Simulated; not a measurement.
# Si4Ru2Pr2, PBE +U: a self-consistent calculation at fixed positions

Program: an electronic-structure code (development build), plane waves with its own PAW datasets. The cell is strained, with displaced atoms. It was generated, and needn't be a real material.

## Input

Lengths are in Å, energies in eV and positions fractional. Keys for the starting density, mixing and convergence are left out.

```yaml
crystal:
  lattice:
    - [4.585452, 0.00815, -0.035639]
    - [0.007394, 4.107417, -0.010404]
    - [-1.868836, -0.023939, 8.079689]
  atoms:
    - { symbol: Si, position: [0.039489, 0.252029, 0.076387], spin: 0.0 }
    - { symbol: Si, position: [0.958609, 0.738777, 0.904875], spin: 0.0 }
    - { symbol: Ru, position: [0.134381, 0.272177, 0.379441], spin: 2.0 }
    - { symbol: Ru, position: [0.8918, 0.762011, 0.616], spin: 2.0 }
    - { symbol: Pr, position: [0.403685, 0.256399, 0.808842], spin: 2.0 }
    - { symbol: Pr, position: [0.581084, 0.753017, 0.208627], spin: 2.0 }
    - { symbol: Si, position: [0.661247, 0.264197, 0.494198], spin: 0.0 }
    - { symbol: Si, position: [0.347628, 0.734862, 0.50635], spin: 0.0 }
kpoints:
  mp_grid: { grid: [4, 5, 3], shift: [0.0, 0.5, 0.0] }
magnetization:
  spin_polarized: true
scf:
  occupations: { method: cold, width: 0.0285 }
hamiltonian:
  pseudopotentials: { kind: paw }
  xc: pbe
  hubbard:
    projectors: all-electron-ortho-atomic
    sites:
      - { species: Pr, l: f, u_eff: 2.4 }
      - { species: Ru, l: d, u_eff: 3.65 }
basis:
  ecutwfc: 420
```

## Result

- Free energy: -28168.1700 eV per cell, -3521.0212 eV per atom (its zero depends on the PAW datasets)
- Energy extrapolated to zero smearing: -28168.1701 eV per cell
- Valence electrons: 74
- k-points at the start of the run: 31
- Spin: collinear
- Total spin moment of the cell: about 4.3 μB

Electrons near each atom are the smooth valence density's integral over a sphere (radii in Å: Si 1.40, Ru 1.40, Pr 1.40). The spheres may overlap, only waves up to 11 Å⁻¹ are summed, and the values aren't ionic charges. The spin moments are the program's own, from other spheres that don't overlap.

| Atom | Electrons | Spin moment, μB |
|---|---|---|
| Si 1 | 3.45 | 0.00 |
| Si 2 | 3.51 | 0.00 |
| Ru 3 | 15.50 | 0.00 |
| Ru 4 | 15.52 | 0.01 |
| Pr 5 | 10.41 | 2.03 |
| Pr 6 | 10.40 | 2.00 |
| Si 7 | 3.83 | 0.00 |
| Si 8 | 3.90 | 0.00 |

Long-wave Fourier components of the smooth valence density, as its integral over the cell times exp(-iG·r), in electrons:

| h k l | d, Å | Re | Im |
|---|---|---|---|
| 0 0 1 | 8.065 | -15.9 | -0.35 |
| 1 0 0 | 4.460 | 5.74 | -2.13 |
| 1 0 -1 | 4.356 | -7.82 | -1.47 |
| 0 1 0 | 4.107 | -1.53 | 0.07 |
| 0 0 2 | 4.032 | -4.84 | 1.69 |
| 0 1 -1 | 3.667 | 4.36 | -2.36 |
| 0 1 1 | 3.653 | -3.07 | 0.07 |
| 1 0 1 | 3.567 | -14.8 | 1.61 |
| 1 0 -2 | 3.412 | -8.13 | 2.12 |
| 1 1 0 | 3.025 | -18.4 | 2.49 |
| 1 -1 0 | 3.018 | 17.9 | 0.86 |
| 1 1 -1 | 2.996 | 24.9 | -3.43 |
| 1 -1 -1 | 2.981 | -25.2 | -1.14 |
| 0 1 -2 | 2.885 | -23.3 | 1.89 |

This state isn't known to be the ground state. An open f shell has many self-consistent states, and a run often ends in a higher one.
